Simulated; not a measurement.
# Ti2Cl2O2, a composed functional: a self-consistent calculation at fixed positions

Program: an electronic-structure code (development build), plane waves with its own PAW datasets. The cell is strained, with displaced atoms. It was generated, and needn't be a real material.

## Input

Lengths are in Å, energies in eV and positions fractional. Keys for the starting density, mixing and convergence are left out.

```yaml
crystal:
  lattice:
    - [3.909506, 0.034409, -0.091508]
    - [0.030687, 3.392395, -0.133035]
    - [-0.19388, -0.316056, 8.093447]
  atoms:
    - { symbol: Ti, position: [0.970144, 0.495871, 0.123925], spin: 1.0 }
    - { symbol: Ti, position: [0.545519, 0.971422, 0.887704], spin: -1.0 }
    - { symbol: Cl, position: [0.990991, 0.000393, 0.315159] }
    - { symbol: Cl, position: [0.499357, 0.503394, 0.686505] }
    - { symbol: O, position: [0.986558, 0.970449, 0.935138] }
    - { symbol: O, position: [0.474266, 0.504765, 0.060953] }
kpoints:
  mp_grid: { grid: [3, 3, 1], shift: [0, 0, 0] }
magnetization:
  spin_polarized: true
scf:
  occupations: { method: fermi_dirac }
hamiltonian:
  pseudopotentials: { kind: paw }
  xc: { preset: r2scan0, exx: 0.292 }
basis:
  ecutwfc: 500
```

## Result

- Free energy: -8319.2232 eV per cell, -1386.5372 eV per atom (its zero depends on the PAW datasets)
- Energy extrapolated to zero smearing: -8319.2232 eV per cell
- Valence electrons: 50
- k-points at the start of the run: 5
- Spin: collinear
- Total spin moment of the cell: about 0.0 μB

Electrons near each atom are the smooth valence density's integral over a sphere (radii in Å: Ti 1.40, Cl 1.28, O 0.95). The spheres may overlap, only waves up to 11 Å⁻¹ are summed, and the values aren't ionic charges. The spin moments are the program's own, from other spheres that don't overlap.

| Atom | Electrons | Spin moment, μB |
|---|---|---|
| Ti 1 | 11.17 | 0.71 |
| Ti 2 | 11.63 | -0.61 |
| Cl 3 | 6.38 | 0.01 |
| Cl 4 | 6.37 | -0.01 |
| O 5 | 5.84 | 0.04 |
| O 6 | 5.79 | -0.04 |

Long-wave Fourier components of the smooth valence density, as its integral over the cell times exp(-iG·r), in electrons:

| h k l | d, Å | Re | Im |
|---|---|---|---|
| 0 0 1 | 8.068 | 21.7 | -0.37 |
| 0 0 2 | 4.034 | 2.14 | 0.12 |
| 1 0 0 | 3.906 | 0.18 | 3.92 |
| 1 0 -1 | 3.581 | 0.35 | 17.2 |
| 1 0 1 | 3.453 | -0.98 | -12.0 |
| 0 1 0 | 3.384 | -0.18 | 2.39 |
| 0 1 -1 | 3.211 | 1.56 | -4.72 |
| 0 1 1 | 3.038 | -1.19 | 8.22 |
| 1 0 -2 | 2.873 | 0.51 | 2.53 |
| 1 0 2 | 2.743 | -2.56 | -2.67 |
| 0 1 -2 | 2.698 | 2.56 | -22.4 |
| 0 0 3 | 2.689 | 0.67 | 0.95 |
| 1 1 0 | 2.577 | 0.88 | 1.07 |
| 1 -1 0 | 2.539 | 1.44 | 2.45 |

This state isn't known to be the ground state. A hybrid can settle in a wrong state on a partly filled d or f shell, so these values are doubtful.
